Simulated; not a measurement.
# GaBaGeS, a composed functional: a self-consistent calculation at fixed positions

Program: an electronic-structure code (development build), plane waves with its own PAW datasets. The cell is a known structure type with other elements put in, at an estimated volume. It was generated, and needn't be a real material.

## Input

Lengths are in Å, energies in eV and positions fractional. Keys for the starting density, mixing and convergence are left out.

```yaml
crystal:
  lattice:
    - [2.306993, 3.995825, 0.0]
    - [-2.306993, 3.995825, 0.0]
    - [0.0, 0.0, 5.555489]
  atoms:
    - { symbol: Ga, position: [0.6667, 0.6666, 0.5506] }
    - { symbol: Ba, position: [0.0, 0.0, 0.0] }
    - { symbol: Ge, position: [0.3333, 0.3334, 0.4463] }
    - { symbol: S, position: [0.6667, 0.6666, 0.883] }
kpoints:
  mp_grid: { grid: [3, 3, 2], shift: [0, 0, 0] }
magnetization:
  spin_polarized: false
scf:
  occupations: { method: fermi_dirac, width: 0.1011 }
hamiltonian:
  pseudopotentials: { kind: paw }
  xc: { preset: r2scan0, exx: 0.357 }
basis:
  ecutwfc: 500
```

## Result

The hybrid ran on the mesh above. Its free energy and density were then corrected to a 5×5×3 mesh, by adding the change that an r2SCAN run showed between the two meshes.

- Free energy: -14960.6906 eV per cell, -3740.1726 eV per atom (its zero depends on the PAW datasets)
- Valence electrons: 43
- k-points at the start of the run: 8
- Spin: not polarised

Electrons near each atom are the smooth valence density's integral over a sphere (radii in Å: Ga 1.40, Ba 1.40, Ge 1.40, S 1.32). The spheres may overlap, only waves up to 11 Å⁻¹ are summed, and the values aren't ionic charges.

| Atom | Electrons |
|---|---|
| Ga 1 | 12.58 |
| Ba 2 | 7.46 |
| Ge 3 | 12.71 |
| S 4 | 6.02 |

Long-wave Fourier components of the smooth valence density, as its integral over the cell times exp(-iG·r), in electrons:

| h k l | d, Å | Re | Im |
|---|---|---|---|
| 0 0 1 | 5.556 | -12.0 | 2.64 |
| 0 1 0 | 3.996 | -7.54 | 2.71 |
| 1 0 0 | 3.996 | -7.53 | 2.71 |
| 1 1 0 | 3.996 | -7.53 | -2.71 |
| 0 1 1 | 3.244 | 4.79 | 1.64 |
| 0 1 -1 | 3.244 | 19.3 | 3.31 |
| 1 0 1 | 3.244 | 4.78 | 1.64 |
| 1 0 -1 | 3.244 | 19.3 | 3.31 |
| 1 1 1 | 3.244 | 19.3 | -3.31 |
| 1 1 -1 | 3.244 | 4.78 | -1.64 |
| 0 0 2 | 2.778 | 17.4 | 3.09 |
| 1 2 0 | 2.307 | 18.9 | 0.00 |
| 1 -1 0 | 2.307 | 18.9 | 0.00 |
| 2 1 0 | 2.307 | 18.9 | 0.00 |

This state isn't known to be the ground state.
